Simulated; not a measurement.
# Sn2Cl4, r2SCAN: a self-consistent calculation at fixed positions

Program: an electronic-structure code (development build), plane waves with its own PAW datasets. The cell is a known structure type with other elements put in, then strained and with its atoms displaced. It was generated, and needn't be a real material.

## Input

Lengths are in Å, energies in eV and positions fractional. Keys for the starting density, mixing and convergence are left out.

```yaml
crystal:
  lattice:
    - [3.966027, -0.028926, 0.010001]
    - [-0.025358, 3.523453, 0.081159]
    - [0.028874, 0.26729, 11.876668]
  atoms:
    - { symbol: Sn, position: [0.003094, 0.493818, 0.997096] }
    - { symbol: Sn, position: [0.495312, 0.995619, 0.499172] }
    - { symbol: Cl, position: [0.155465, 0.003467, 0.131003] }
    - { symbol: Cl, position: [0.343784, 0.500268, 0.628656] }
    - { symbol: Cl, position: [0.675582, 0.498845, 0.367467] }
    - { symbol: Cl, position: [0.834378, 0.992332, 0.868836] }
kpoints:
  mp_grid: { grid: [5, 5, 2], shift: [0.5, 0.0, 0.0] }
magnetization:
  spin_polarized: false
scf:
  occupations: { method: fermi_dirac }
  lower_state_search: "off"
hamiltonian:
  pseudopotentials: { kind: paw }
  xc: r2scan
basis:
  ecutwfc: 500
```

## Result

- Free energy: -16413.5398 eV per cell, -2735.5900 eV per atom (its zero depends on the PAW datasets)
- Energy extrapolated to zero smearing: -16413.5067 eV per cell
- Valence electrons: 56
- k-points at the start of the run: 26
- Spin: not polarised

Electrons near each atom are the smooth valence density's integral over a sphere (radii in Å: Sn 1.40, Cl 1.28). The spheres may overlap, only waves up to 11 Å⁻¹ are summed, and the values aren't ionic charges.

| Atom | Electrons |
|---|---|
| Sn 1 | 12.31 |
| Sn 2 | 12.32 |
| Cl 3 | 6.32 |
| Cl 4 | 6.35 |
| Cl 5 | 6.32 |
| Cl 6 | 6.34 |

Long-wave Fourier components of the smooth valence density, as the integral over the cell of the density times exp(-iG·r), in electrons:

| h k l | d, Å | Re | Im |
|---|---|---|---|
| 0 0 1 | 11.867 | -0.03 | 0.05 |
| 0 0 2 | 5.934 | 21.6 | 0.55 |
| 1 0 0 | 3.966 | 0.28 | -0.07 |
| 0 0 3 | 3.956 | -0.08 | 0.63 |
| 1 0 1 | 3.767 | 25.6 | -0.20 |
| 1 0 -1 | 3.755 | 25.3 | 0.33 |
| 0 1 1 | 3.418 | -6.84 | -0.65 |
| 0 1 -1 | 3.334 | -6.34 | -0.34 |
| 1 0 2 | 3.305 | -13.6 | -0.23 |
| 1 0 -2 | 3.289 | 13.4 | -1.10 |
| 0 1 2 | 3.090 | -0.25 | -0.31 |
| 0 1 -2 | 2.969 | 0.17 | 0.11 |
| 0 0 4 | 2.967 | 2.48 | 0.43 |
| 1 0 3 | 2.808 | 10.3 | 0.38 |

This state isn't known to be the ground state.
